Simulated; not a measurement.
# CuF4, a composed functional: a self-consistent calculation at fixed positions

Program: an electronic-structure code (development build), plane waves with its own PAW datasets. The cell is a known structure type with other elements put in, at an estimated volume. It was generated, and needn't be a real material.

## Input

Lengths are in Å, energies in eV and positions fractional. Keys for the starting density, mixing and convergence are left out.

```yaml
crystal:
  lattice:
    - [0.0, 4.02172668, 0.0]
    - [4.02172668, 0.0, 0.0]
    - [2.01086334, 2.01086334, -4.00199983]
  atoms:
    - { symbol: Cu, position: [0.0, 0.0, 0.0] }
    - { symbol: F, position: [0.5, 0.0, 0.0] }
    - { symbol: F, position: [0.0, 0.5, 0.0] }
    - { symbol: F, position: [0.2277, 0.2277, 0.5446] }
    - { symbol: F, position: [0.7723, 0.7723, 0.4554] }
kpoints:
  mp_grid: { grid: [5, 5, 5], shift: [0.0, 0.0, 0.5] }
magnetization:
  spin_polarized: false
scf:
  occupations: { method: cold, width: 0.0213 }
  lower_state_search: "off"
hamiltonian:
  pseudopotentials: { kind: paw }
  xc:
    exchange: { pbe: { weight: 1.0, kappa: 0.818, mu: 0.266 } }
    correlation: { pbe: { weight: 1.0, beta: 0.0465 } }
basis:
  ecutwfc: 420
```

## Result

- Free energy: -9899.2355 eV per cell, -1979.8471 eV per atom (its zero depends on the PAW datasets)
- Energy extrapolated to zero smearing: -9899.2350 eV per cell
- Valence electrons: 47
- k-points at the start of the run: 18
- Spin: not polarised

Electrons near each atom are the smooth valence density's integral over a sphere (radii in Å: Cu 1.40, F 0.96). The spheres may overlap, only waves up to 11 Å⁻¹ are summed, and the values aren't ionic charges.

| Atom | Electrons |
|---|---|
| Cu 1 | 19.10 |
| F 2 | 6.59 |
| F 3 | 6.59 |
| F 4 | 6.52 |
| F 5 | 6.52 |

Long-wave Fourier components of the smooth valence density, as its integral over the cell times exp(-iG·r), in electrons:

| h k l | d, Å | Re | Im |
|---|---|---|---|
| 0 0 1 | 4.002 | 16.2 | 0.00 |
| 0 1 0 | 3.594 | 16.8 | 0.00 |
| 0 1 1 | 3.594 | 16.8 | 0.00 |
| 1 0 0 | 3.594 | 16.8 | 0.00 |
| 1 0 1 | 3.594 | 16.8 | 0.00 |
| 1 1 1 | 2.844 | 13.7 | 0.00 |
| 1 -1 0 | 2.844 | 13.7 | 0.00 |
| 1 1 0 | 2.318 | -5.24 | 0.00 |
| 1 1 2 | 2.318 | -5.24 | 0.00 |
| 1 -1 1 | 2.318 | -5.24 | 0.00 |
| 1 -1 -1 | 2.318 | -5.24 | 0.00 |
| 0 1 2 | 2.223 | 8.50 | 0.00 |
| 0 1 -1 | 2.223 | 8.50 | 0.00 |
| 1 0 2 | 2.223 | 8.50 | 0.00 |

This state isn't known to be the ground state.
